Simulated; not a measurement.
# CaTe, a composed functional: a self-consistent calculation at fixed positions

Program: an electronic-structure code (development build), plane waves with its own PAW datasets. The system is an isolated atom, molecule or cluster in a periodic box.

## Input

Lengths are in Å, energies in eV and positions fractional. Keys for the starting density, mixing and convergence are left out.

```yaml
crystal:
  lattice:
    - [11.75045, 0.0, 0.0]
    - [0.0, 11.75045, 0.0]
    - [0.0, 0.0, 11.75045]
  atoms:
    - { symbol: Ca, position: [0.5, 0.5, 0.339906459], spin: 1.0 }
    - { symbol: Te, position: [0.5, 0.5, 0.660093541], spin: -1.0 }
kpoints:
  mp_grid: { grid: [1, 1, 1], shift: [0.0, 0.0, 0.0] }
magnetization:
  spin_polarized: true
scf:
  occupations: { method: fermi_dirac, width: 0.0298 }
hamiltonian:
  pseudopotentials: { kind: paw }
  xc: { exchange: r2scan, correlation: pbesol }
basis:
  ecutwfc: 500
```

## Result

- Free energy: -8826.6036 eV per cell, -4413.3018 eV per atom (its zero depends on the PAW datasets)
- Energy extrapolated to zero smearing: -8826.6036 eV per cell
- Valence electrons: 26
- k-points at the start of the run: 1 (the crystal's symmetry wasn't imposed)
- Spin: collinear
- Total spin moment of the cell: about -2.0 μB

Electrons near each atom are the smooth valence density's integral over a sphere (radii in Å: Ca 1.40, Te 1.40). The spheres may overlap, only waves up to 11 Å⁻¹ are summed, and the values aren't ionic charges. The spin moments are the program's own, from other spheres that don't overlap.

| Atom | Electrons | Spin moment, μB |
|---|---|---|
| Ca 1 | 8.15 | -0.28 |
| Te 2 | 13.92 | -0.85 |

Long-wave Fourier components of the smooth valence density, as its integral over the cell times exp(-iG·r), in electrons:

| h k l | d, Å | Re | Im |
|---|---|---|---|
| 0 0 1 | 11.750 | -13.2 | 5.70 |
| 0 1 0 | 11.750 | -24.8 | 0.00 |
| 1 0 0 | 11.750 | -24.8 | 0.00 |
| 0 1 1 | 8.309 | 12.7 | -5.45 |
| 0 1 -1 | 8.309 | 12.7 | 5.45 |
| 1 0 1 | 8.309 | 12.7 | -5.45 |
| 1 0 -1 | 8.309 | 12.7 | 5.45 |
| 1 1 0 | 8.309 | 23.8 | 0.00 |
| 1 -1 0 | 8.309 | 23.5 | 0.00 |
| 1 1 1 | 6.784 | -12.2 | 5.30 |
| 1 1 -1 | 6.784 | -12.2 | -5.30 |
| 1 -1 1 | 6.784 | -12.1 | 5.13 |
| 1 -1 -1 | 6.784 | -12.1 | -5.13 |
| 0 0 2 | 5.875 | -9.09 | -5.53 |

This state isn't known to be the ground state.
